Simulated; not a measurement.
# HBe, B3LYP5: a self-consistent calculation at fixed positions

Program: an electronic-structure code (development build), plane waves with its own PAW datasets. The system is an isolated atom, molecule or cluster in a periodic box.

## Input

Lengths are in Å, energies in eV and positions fractional. Keys for the starting density, mixing and convergence are left out.

```yaml
crystal:
  lattice:
    - [11.535773, 0.0, 0.0]
    - [0.0, 11.535773, 0.0]
    - [0.0, 0.0, 11.535773]
  atoms:
    - { symbol: H, position: [0.5, 0.5, 0.450769326], spin: 0.5 }
    - { symbol: Be, position: [0.5, 0.5, 0.549230674], spin: 0.5 }
kpoints:
  mp_grid: { grid: [1, 1, 1], shift: [0, 0, 0] }
magnetization:
  spin_polarized: true
scf:
  occupations: { method: fermi_dirac }
hamiltonian:
  pseudopotentials: { kind: paw }
  xc: b3lyp5
basis:
  ecutwfc: 420
```

## Result

- Free energy: -105.5187 eV per cell, -52.7594 eV per atom (its zero depends on the PAW datasets)
- Valence electrons: 3
- k-points at the start of the run: 1
- Spin: collinear
- Total spin moment of the cell: about 1.0 μB

Electrons near each atom are the smooth valence density's integral over a sphere (radii in Å: H 0.66, Be 1.31). The spheres may overlap, only waves up to 11 Å⁻¹ are summed, and the values aren't ionic charges. The spin moments are the program's own, from other spheres that don't overlap.

| Atom | Electrons | Spin moment, μB |
|---|---|---|
| H 1 | 0.82 | 0.04 |
| Be 2 | 1.70 | 0.04 |

Long-wave Fourier components of the smooth valence density, as its integral over the cell times exp(-iG·r), in electrons:

| h k l | d, Å | Re | Im |
|---|---|---|---|
| 0 0 1 | 11.536 | -2.58 | 0.22 |
| 0 1 0 | 11.536 | -2.81 | 0.00 |
| 1 0 0 | 11.536 | -2.81 | 0.00 |
| 0 1 1 | 8.157 | 2.43 | -0.18 |
| 0 1 -1 | 8.157 | 2.43 | 0.18 |
| 1 0 1 | 8.157 | 2.43 | -0.18 |
| 1 0 -1 | 8.157 | 2.43 | 0.18 |
| 1 1 0 | 8.157 | 2.65 | 0.00 |
| 1 -1 0 | 8.157 | 2.65 | 0.00 |
| 1 1 1 | 6.660 | -2.29 | 0.14 |
| 1 1 -1 | 6.660 | -2.29 | -0.14 |
| 1 -1 1 | 6.660 | -2.29 | 0.14 |
| 1 -1 -1 | 6.660 | -2.29 | -0.14 |
| 0 0 2 | 5.768 | 1.66 | -0.08 |

This state isn't known to be the ground state.
